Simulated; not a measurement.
# Mo2P2O10, r2SCAN: a self-consistent calculation at fixed positions

Program: an electronic-structure code (development build), plane waves with its own PAW datasets. The cell is a slab in vacuum. It was generated, and needn't be a real material.

## Input

Lengths are in Å, energies in eV and positions fractional. Keys for the starting density, mixing and convergence are left out.

```yaml
crystal:
  lattice:
    - [5.159638, 0.0, 0.0]
    - [2.452244, 6.817172, 0.0]
    - [0.0, 0.0, 11.856011]
  atoms:
    - { symbol: Mo, position: [0.191973, 0.705242, 0.341026] }
    - { symbol: Mo, position: [0.726186, 0.097727, 0.151163] }
    - { symbol: P, position: [0.524258, 0.022323, 0.380456] }
    - { symbol: P, position: [0.795052, 0.462402, 0.293683] }
    - { symbol: O, position: [0.401528, 0.30901, 0.071455] }
    - { symbol: O, position: [0.012407, 0.89503, 0.206409] }
    - { symbol: O, position: [0.868557, 0.596212, 0.001031] }
    - { symbol: O, position: [0.798591, 0.331876, 0.392918] }
    - { symbol: O, position: [0.543639, 0.90161, 0.086789] }
    - { symbol: O, position: [0.000406, 0.534653, 0.269181] }
    - { symbol: O, position: [0.271979, 0.950559, 0.365753] }
    - { symbol: O, position: [0.782582, 0.326844, 0.203897] }
    - { symbol: O, position: [0.480982, 0.119397, 0.258458] }
    - { symbol: O, position: [0.476909, 0.611069, 0.259277] }
kpoints:
  mp_grid: { grid: [4, 3, 1], shift: [0.5, 0.0, 0.0] }
magnetization:
  spin_polarized: false
scf:
  occupations: { method: fermi_dirac, width: 0.0153 }
  lower_state_search: "off"
hamiltonian:
  pseudopotentials: { kind: paw }
  xc: r2scan
basis:
  ecutwfc: 500
```

## Result

- Free energy: -17119.2903 eV per cell, -1222.8065 eV per atom (its zero depends on the PAW datasets)
- Energy extrapolated to zero smearing: -17119.2793 eV per cell
- Valence electrons: 98
- k-points at the start of the run: 6
- Spin: not polarised

Electrons near each atom are the smooth valence density's integral over a sphere (radii in Å: Mo 1.40, P 1.39, O 0.95). The spheres may overlap, only waves up to 11 Å⁻¹ are summed, and the values aren't ionic charges.

| Atom | Electrons |
|---|---|
| Mo 1 | 13.28 |
| Mo 2 | 13.51 |
| P 3 | 6.34 |
| P 4 | 10.75 |
| O 5 | 5.35 |
| O 6 | 5.70 |
| O 7 | 5.08 |
| O 8 | 5.85 |
| O 9 | 5.33 |
| O 10 | 6.13 |
| O 11 | 5.89 |
| O 12 | 6.10 |
| O 13 | 5.99 |
| O 14 | 5.96 |

Long-wave Fourier components of the smooth valence density, as its integral over the cell times exp(-iG·r), in electrons:

| h k l | d, Å | Re | Im |
|---|---|---|---|
| 0 0 1 | 11.856 | 5.91 | -72.1 |
| 0 1 0 | 6.817 | 3.07 | 0.49 |
| 0 0 2 | 5.928 | -24.9 | 3.34 |
| 0 1 1 | 5.910 | 2.41 | -9.50 |
| 0 1 -1 | 5.910 | 2.58 | -1.64 |
| 1 0 0 | 4.855 | -3.98 | 9.48 |
| 1 1 0 | 4.795 | 6.63 | 7.39 |
| 1 0 1 | 4.493 | -0.05 | 15.2 |
| 1 0 -1 | 4.493 | -9.86 | 10.4 |
| 0 1 2 | 4.473 | -12.9 | -12.1 |
| 0 1 -2 | 4.473 | 12.8 | 9.31 |
| 1 1 1 | 4.446 | -4.59 | -1.11 |
| 1 1 -1 | 4.446 | -17.2 | 21.9 |
| 0 0 3 | 3.952 | 11.7 | -0.38 |

This state isn't known to be the ground state.
